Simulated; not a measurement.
# ThAs, a composed functional: a self-consistent calculation at fixed positions

Program: an electronic-structure code (development build), plane waves with its own PAW datasets. The cell is a known structure type with other elements put in, at an estimated volume. It was generated, and needn't be a real material.

## Input

Lengths are in Å, energies in eV and positions fractional. Keys for the starting density, mixing and convergence are left out.

```yaml
crystal:
  lattice:
    - [0.0, 3.020363, 3.020363]
    - [3.020363, 0.0, 3.020363]
    - [3.020363, 3.020363, 0.0]
  atoms:
    - { symbol: Th, position: [0.0, 0.0, 0.0] }
    - { symbol: As, position: [0.5, 0.5, 0.5] }
kpoints:
  mp_grid: { grid: [3, 3, 3], shift: [0, 0, 0] }
magnetization:
  spin_polarized: false
scf:
  occupations: { method: fermi_dirac }
hamiltonian:
  pseudopotentials: { kind: paw }
  xc:
    exchange: pbe
    correlation: pbe
    exx: { coeff: 0.126, omega: 0.284 }
basis:
  ecutwfc: 420
```

## Result

The hybrid ran on the mesh above. Its free energy and density were then corrected to a 5×5×5 mesh, by adding the change that a PBE run showed between the two meshes.

- Free energy: -18094.4876 eV per cell, -9047.2438 eV per atom (its zero depends on the PAW datasets)
- Valence electrons: 27
- k-points at the start of the run: 4
- Spin: not polarised

Electrons near each atom are the smooth valence density's integral over a sphere (radii in Å: Th 1.40, As 1.40). The spheres may overlap, only waves up to 11 Å⁻¹ are summed, and the values aren't ionic charges.

| Atom | Electrons |
|---|---|
| Th 1 | 8.47 |
| As 2 | 14.30 |

Long-wave Fourier components of the smooth valence density, as its integral over the cell times exp(-iG·r), in electrons:

| h k l | d, Å | Re | Im |
|---|---|---|---|
| 0 0 1 | 3.488 | -6.15 | 0.00 |
| 0 1 0 | 3.488 | -6.15 | 0.00 |
| 1 0 0 | 3.488 | -6.15 | 0.00 |
| 1 1 1 | 3.488 | -6.15 | 0.00 |
| 0 1 1 | 3.020 | 13.9 | 0.00 |
| 1 0 1 | 3.020 | 13.9 | 0.00 |
| 1 1 0 | 3.020 | 13.9 | 0.00 |
| 0 1 -1 | 2.136 | 9.02 | 0.00 |
| 1 0 -1 | 2.136 | 9.02 | 0.00 |
| 1 1 2 | 2.136 | 9.02 | 0.00 |
| 1 2 1 | 2.136 | 9.02 | 0.00 |
| 1 -1 0 | 2.136 | 9.02 | 0.00 |
| 2 1 1 | 2.136 | 9.02 | 0.00 |
| 0 1 2 | 1.821 | -5.81 | 0.00 |

This state isn't known to be the ground state.
